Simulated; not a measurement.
# Ca2Au2Bi2, a composed functional: a self-consistent calculation at fixed positions

Program: an electronic-structure code (development build), plane waves with its own PAW datasets. The cell is strained, with displaced atoms. It was generated, and needn't be a real material.

## Input

Lengths are in Å, energies in eV and positions fractional. Keys for the starting density, mixing and convergence are left out.

```yaml
crystal:
  lattice:
    - [-6.71577, 3.244909, 3.434556]
    - [3.36911, 0.056473, 3.400533]
    - [3.43999, 3.423528, -0.014408]
  atoms:
    - { symbol: Ca, position: [0.994218, 0.999193, 0.047557] }
    - { symbol: Ca, position: [0.542782, 0.478165, 0.522032] }
    - { symbol: Au, position: [0.149707, 0.401913, 0.358885] }
    - { symbol: Au, position: [0.605524, 0.872234, 0.804853] }
    - { symbol: Bi, position: [0.258322, 0.810747, 0.6923] }
    - { symbol: Bi, position: [0.757567, 0.216476, 0.265118] }
kpoints:
  mp_grid: { grid: [3, 5, 5], shift: [0.5, 0.0, 0.5] }
magnetization:
  spin_polarized: false
scf:
  occupations: { method: methfessel_paxton, width: 0.0396 }
  lower_state_search: "off"
hamiltonian:
  pseudopotentials: { kind: paw }
  xc: { exchange: r2scan, correlation: pbesol }
basis:
  ecutwfc: 500
```

## Result

- Free energy: -54860.3217 eV per cell, -9143.3870 eV per atom (its zero depends on the PAW datasets)
- Energy extrapolated to zero smearing: -54860.3217 eV per cell
- Valence electrons: 88
- k-points at the start of the run: 38
- Spin: not polarised

Electrons near each atom are the smooth valence density's integral over a sphere (radii in Å: Ca 1.40, Au 1.40, Bi 1.40). The spheres may overlap, only waves up to 11 Å⁻¹ are summed, and the values aren't ionic charges.

| Atom | Electrons |
|---|---|
| Ca 1 | 8.49 |
| Ca 2 | 8.60 |
| Au 3 | 17.98 |
| Au 4 | 18.08 |
| Bi 5 | 13.00 |
| Bi 6 | 13.02 |

Long-wave Fourier components of the smooth valence density, as the integral over the cell of the density times exp(-iG·r), in electrons:

| h k l | d, Å | Re | Im |
|---|---|---|---|
| 1 0 0 | 7.742 | -3.25 | -0.72 |
| 1 -1 -1 | 4.109 | 0.45 | 1.16 |
| 0 0 1 | 4.106 | -9.21 | 0.60 |
| 0 1 0 | 4.087 | 4.32 | 0.57 |
| 1 0 -1 | 3.966 | 1.87 | 32.4 |
| 0 1 1 | 3.944 | -12.3 | 24.1 |
| 2 0 0 | 3.871 | -8.31 | -28.2 |
| 1 -1 0 | 3.856 | -7.91 | 25.0 |
| 1 1 0 | 3.413 | 4.14 | -0.49 |
| 2 -1 -1 | 3.380 | 3.42 | 2.29 |
| 1 0 1 | 3.363 | 5.02 | -8.81 |
| 2 0 -1 | 3.143 | 4.94 | 1.12 |
| 1 1 1 | 3.120 | 8.93 | -5.39 |
| 2 -1 0 | 3.043 | -0.19 | 1.06 |

This state isn't known to be the ground state.
